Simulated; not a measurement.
# CoSe4SnCu2, PBE: a self-consistent calculation at fixed positions

Program: an electronic-structure code (development build), plane waves with its own PAW datasets. The cell matches entry 1533615 of the Crystallography Open Database, at 0.969 times its volume per atom.

## Input

Lengths are in Å, energies in eV and positions fractional. Keys for the starting density, mixing and convergence are left out.

```yaml
crystal:
  lattice:
    - [-2.80373379, 2.80373379, 5.59727687]
    - [2.80373379, -2.80373379, 5.59727687]
    - [2.80373379, 2.80373379, -5.59727687]
  atoms:
    - { symbol: Co, position: [0.0, 0.0, 0.0], spin: 3, spin_axis: [1.0, 0.0, 0.0] }
    - { symbol: Se, position: [0.3702, 0.3702, 0.4788] }
    - { symbol: Se, position: [0.6298, 0.1086, 0.0] }
    - { symbol: Se, position: [0.8914, 0.8914, 0.5212] }
    - { symbol: Se, position: [0.1086, 0.6298, 0.0] }
    - { symbol: Sn, position: [0.5, 0.5, 0.0] }
    - { symbol: Cu, position: [0.75, 0.25, 0.5], spin: 1, spin_axis: [-0.5, 0.86602, 0.0] }
    - { symbol: Cu, position: [0.25, 0.75, 0.5], spin: 1, spin_axis: [-0.49999, -0.86603, 0.0] }
kpoints:
  mp_grid: { grid: [4, 4, 5], shift: [0.0, 0.0, 0.0] }
magnetization:
  noncollinear: true
  spin_orbit: false
scf:
  occupations: { method: fermi_dirac }
hamiltonian:
  pseudopotentials: { kind: paw }
  xc: pbe
basis:
  ecutwfc: 420
```

## Result

- Free energy: -46278.6943 eV per cell, -5784.8368 eV per atom (its zero depends on the PAW datasets)
- Energy extrapolated to zero smearing: -46278.6457 eV per cell
- Valence electrons: 133
- k-points at the start of the run: 42
- Spin: spinor wavefunctions
- Total spin moment of the cell: about (2.7, 0.0, 0.0) μB

Electrons near each atom are the smooth valence density's integral over a sphere (radii in Å: Co 1.39, Se 1.40, Sn 1.40, Cu 1.40). The spheres may overlap, only waves up to 11 Å⁻¹ are summed, and the values aren't ionic charges. The spin moments are the program's own, under a smooth weight round each atom that overlaps its neighbours', so an atom can show some of a neighbour's spin and they needn't add up to the total.

| Atom | Electrons | Spin moment (x, y, z), μB |
|---|---|---|
| Co 1 | 16.48 | 1.94, 0.00, 0.00 |
| Se 2 | 15.18 | 0.07, 0.00, 0.00 |
| Se 3 | 15.18 | 0.07, 0.00, 0.00 |
| Se 4 | 15.18 | 0.07, 0.00, 0.00 |
| Se 5 | 15.18 | 0.07, 0.00, 0.00 |
| Sn 6 | 12.36 | 0.01, 0.00, 0.00 |
| Cu 7 | 18.65 | 0.07, 0.00, 0.00 |
| Cu 8 | 18.65 | 0.07, 0.00, 0.00 |

Long-wave Fourier components of the smooth valence density, as its integral over the cell times exp(-iG·r), in electrons:

| h k l | d, Å | Re | Im |
|---|---|---|---|
| 1 1 -1 | 5.597 | -12.0 | 0.00 |
| 0 1 0 | 5.014 | 6.45 | 0.00 |
| 0 1 -1 | 5.014 | 6.45 | 0.00 |
| 1 0 0 | 5.014 | 6.45 | 0.00 |
| 1 0 -1 | 5.014 | 6.45 | 0.00 |
| 0 0 1 | 3.965 | -8.22 | 0.00 |
| 1 -1 0 | 3.965 | -8.22 | 0.00 |
| 0 2 -1 | 3.236 | 51.7 | -45.3 |
| 1 1 0 | 3.236 | 51.7 | 45.3 |
| 1 1 -2 | 3.236 | 51.7 | 45.3 |
| 2 0 -1 | 3.236 | 51.7 | -45.3 |
| 1 2 -2 | 3.107 | 2.17 | 0.00 |
| 1 2 -1 | 3.107 | 2.17 | 0.00 |
| 2 1 -2 | 3.107 | 2.17 | 0.00 |

This state isn't known to be the ground state.
